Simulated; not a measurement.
# FeKSe2F8, PBE: a self-consistent calculation at fixed positions

Program: an electronic-structure code (development build), plane waves with its own PAW datasets. The cell is a known structure type with other elements put in, at an estimated volume. It was generated, and needn't be a real material.

## Input

Lengths are in Å, energies in eV and positions fractional. Keys for the starting density, mixing and convergence are left out.

```yaml
crystal:
  lattice:
    - [4.328663, 2.736212, 0.0]
    - [4.328663, -2.736212, 0.0]
    - [0.714537, 0.0, -8.334704]
  atoms:
    - { symbol: Fe, position: [0.0, 0.0, 0.0] }
    - { symbol: K, position: [0.0, 0.0, 0.5] }
    - { symbol: Se, position: [0.3701, 0.3701, 0.798] }
    - { symbol: Se, position: [0.6299, 0.6299, 0.202] }
    - { symbol: F, position: [0.2371, 0.2371, 0.9374] }
    - { symbol: F, position: [0.7629, 0.7629, 0.0626] }
    - { symbol: F, position: [0.3128, 0.3128, 0.6298] }
    - { symbol: F, position: [0.6872, 0.6872, 0.3702] }
    - { symbol: F, position: [0.7066, 0.2416, 0.8193] }
    - { symbol: F, position: [0.7584, 0.2934, 0.1807] }
    - { symbol: F, position: [0.2934, 0.7584, 0.1807] }
    - { symbol: F, position: [0.2416, 0.7066, 0.8193] }
kpoints:
  mp_grid: { grid: [4, 4, 2], shift: [0.0, 0.0, 0.0] }
magnetization:
  spin_polarized: false
scf:
  occupations: { method: fermi_dirac, width: 0.0137 }
  lower_state_search: "off"
hamiltonian:
  pseudopotentials: { kind: paw }
  xc: pbe
basis:
  ecutwfc: 420
```

## Result

- Free energy: -23393.5884 eV per cell, -1949.4657 eV per atom (its zero depends on the PAW datasets)
- Energy extrapolated to zero smearing: -23393.5850 eV per cell
- Valence electrons: 113
- k-points at the start of the run: 14
- Spin: not polarised

Electrons near each atom are the smooth valence density's integral over a sphere (radii in Å: Fe 1.40, K 1.40, Se 1.40, F 0.96). The spheres may overlap, only waves up to 11 Å⁻¹ are summed, and the values aren't ionic charges.

| Atom | Electrons |
|---|---|
| Fe 1 | 15.72 |
| K 2 | 7.81 |
| Se 3 | 20.54 |
| Se 4 | 20.54 |
| F 5 | 6.96 |
| F 6 | 6.96 |
| F 7 | 6.98 |
| F 8 | 6.98 |
| F 9 | 6.95 |
| F 10 | 6.95 |
| F 11 | 6.95 |
| F 12 | 6.95 |

Long-wave Fourier components of the smooth valence density, as its integral over the cell times exp(-iG·r), in electrons:

| h k l | d, Å | Re | Im |
|---|---|---|---|
| 0 0 1 | 8.335 | 30.6 | 0.00 |
| 0 1 0 | 4.621 | -3.90 | 0.00 |
| 1 0 0 | 4.621 | -3.90 | 0.00 |
| 1 1 0 | 4.313 | 20.8 | 0.00 |
| 0 0 2 | 4.167 | -8.78 | 0.00 |
| 0 1 1 | 4.122 | 35.5 | 0.00 |
| 1 0 1 | 4.122 | 35.5 | 0.00 |
| 1 1 1 | 3.971 | -24.7 | 0.00 |
| 0 1 -1 | 3.965 | -25.0 | 0.00 |
| 1 0 -1 | 3.965 | -25.0 | 0.00 |
| 1 1 -1 | 3.704 | 45.6 | 0.00 |
| 0 1 2 | 3.168 | 39.0 | 0.00 |
| 1 0 2 | 3.168 | 39.0 | 0.00 |
| 1 1 2 | 3.134 | -11.2 | 0.00 |

This state isn't known to be the ground state.
